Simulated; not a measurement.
# BaO, PBEsol with spin-orbit coupling: a self-consistent calculation at fixed positions

Program: an electronic-structure code (development build), plane waves with its own PAW datasets. The cell matches entry 9008599 of the Crystallography Open Database, at 1.004 times its volume per atom.

## Input

Lengths are in Å, energies in eV and positions fractional. Keys for the starting density, mixing and convergence are left out.

```yaml
crystal:
  lattice:
    - [0.0, 2.76507538, 2.76507538]
    - [2.76507538, 0.0, 2.76507538]
    - [2.76507538, 2.76507538, 0.0]
  atoms:
    - { symbol: Ba, position: [0.0, 0.0, 0.0] }
    - { symbol: O, position: [0.5, 0.5, 0.5] }
kpoints:
  mp_grid: { grid: [6, 6, 6], shift: [0.0, 0.0, 0.0] }
magnetization:
  noncollinear: true
  spin_orbit: true
scf:
  occupations: { method: cold, width: 0.057 }
hamiltonian:
  pseudopotentials: { kind: paw_fr }
  xc: pbesol
basis:
  ecutwfc: 420
```

## Result

- Free energy: -6430.7546 eV per cell, -3215.3773 eV per atom (its zero depends on the PAW datasets)
- Energy extrapolated to zero smearing: -6430.7546 eV per cell
- Valence electrons: 16
- k-points at the start of the run: 16
- Spin: spinor wavefunctions, with every site's spin moment under 0.01 μB

Electrons near each atom are the smooth valence density's integral over a sphere (radii in Å: Ba 1.40, O 0.95). The spheres may overlap, only waves up to 11 Å⁻¹ are summed, and the values aren't ionic charges.

| Atom | Electrons |
|---|---|
| Ba 1 | 7.42 |
| O 2 | 5.56 |

Long-wave Fourier components of the smooth valence density, as its integral over the cell times exp(-iG·r), in electrons:

| h k l | d, Å | Re | Im |
|---|---|---|---|
| 1 1 1 | 3.193 | -0.92 | 0.00 |
| 0 0 1 | 3.193 | -0.92 | 0.00 |
| 0 1 0 | 3.193 | -0.92 | 0.00 |
| 1 0 0 | 3.193 | -0.92 | 0.00 |
| 0 1 1 | 2.765 | 7.30 | 0.00 |
| 1 0 1 | 2.765 | 7.30 | 0.00 |
| 1 1 0 | 2.765 | 7.30 | 0.00 |
| 0 1 -1 | 1.955 | 3.66 | 0.00 |
| 1 0 -1 | 1.955 | 3.66 | 0.00 |
| 1 1 2 | 1.955 | 3.66 | 0.00 |
| 1 2 1 | 1.955 | 3.66 | 0.00 |
| 1 -1 0 | 1.955 | 3.66 | 0.00 |
| 2 1 1 | 1.955 | 3.66 | 0.00 |
| 0 2 1 | 1.667 | -2.00 | 0.00 |

This state isn't known to be the ground state.
